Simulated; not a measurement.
# GdS5, a composed functional: a self-consistent calculation at fixed positions

Program: an electronic-structure code (development build), plane waves with its own PAW datasets. The system is an isolated atom, molecule or cluster in a periodic box.

## Input

Lengths are in Å, energies in eV and positions fractional. Keys for the starting density, mixing and convergence are left out.

```yaml
crystal:
  lattice:
    - [16.60951, 0.0, 0.0]
    - [0.0, 16.60951, 0.0]
    - [0.0, 0.0, 16.60951]
  atoms:
    - { symbol: Gd, position: [0.5, 0.5, 0.5] }
    - { symbol: S, position: [0.666319936, 0.5, 0.5] }
    - { symbol: S, position: [0.416840032, 0.64403729, 0.5] }
    - { symbol: S, position: [0.416840032, 0.35596271, 0.5] }
    - { symbol: S, position: [0.5, 0.5, 0.666319936] }
    - { symbol: S, position: [0.5, 0.5, 0.333680064] }
kpoints:
  mp_grid: { grid: [1, 1, 1], shift: [0.0, 0.0, 0.0] }
magnetization:
  spin_polarized: false
scf:
  occupations: { method: fermi_dirac }
  lower_state_search: "off"
hamiltonian:
  pseudopotentials: { kind: paw }
  xc: { exchange: { rpbe: 0.57, pbe: 0.43 }, correlation: pbe }
basis:
  ecutwfc: 420
```

## Result

- Free energy: -13846.2804 eV per cell, -2307.7134 eV per atom (its zero depends on the PAW datasets)
- Energy extrapolated to zero smearing: -13845.8628 eV per cell
- Valence electrons: 48
- k-points at the start of the run: 1
- Spin: not polarised

Electrons near each atom are the smooth valence density's integral over a sphere (radii in Å: Gd 1.40, S 1.32). The spheres may overlap, only waves up to 11 Å⁻¹ are summed, and the values aren't ionic charges.

| Atom | Electrons |
|---|---|
| Gd 1 | 15.74 |
| S 2 | 4.87 |
| S 3 | 4.87 |
| S 4 | 4.87 |
| S 5 | 4.85 |
| S 6 | 4.85 |

Long-wave Fourier components of the smooth valence density, as its integral over the cell times exp(-iG·r), in electrons:

| h k l | d, Å | Re | Im |
|---|---|---|---|
| 0 0 1 | 16.610 | -40.9 | 0.00 |
| 0 1 0 | 16.610 | -42.2 | 0.00 |
| 1 0 0 | 16.610 | -42.2 | -0.78 |
| 0 1 1 | 11.745 | 35.4 | 0.00 |
| 0 1 -1 | 11.745 | 35.4 | 0.00 |
| 1 0 1 | 11.745 | 35.4 | 0.76 |
| 1 0 -1 | 11.745 | 35.4 | 0.76 |
| 1 1 0 | 11.745 | 37.3 | -1.42 |
| 1 -1 0 | 11.745 | 37.3 | -1.42 |
| 1 1 1 | 9.589 | -30.9 | 1.38 |
| 1 1 -1 | 9.589 | -30.9 | 1.38 |
| 1 -1 1 | 9.589 | -30.9 | 1.38 |
| 1 -1 -1 | 9.589 | -30.9 | 1.38 |
| 0 0 2 | 8.305 | 27.1 | 0.00 |

This state isn't known to be the ground state.
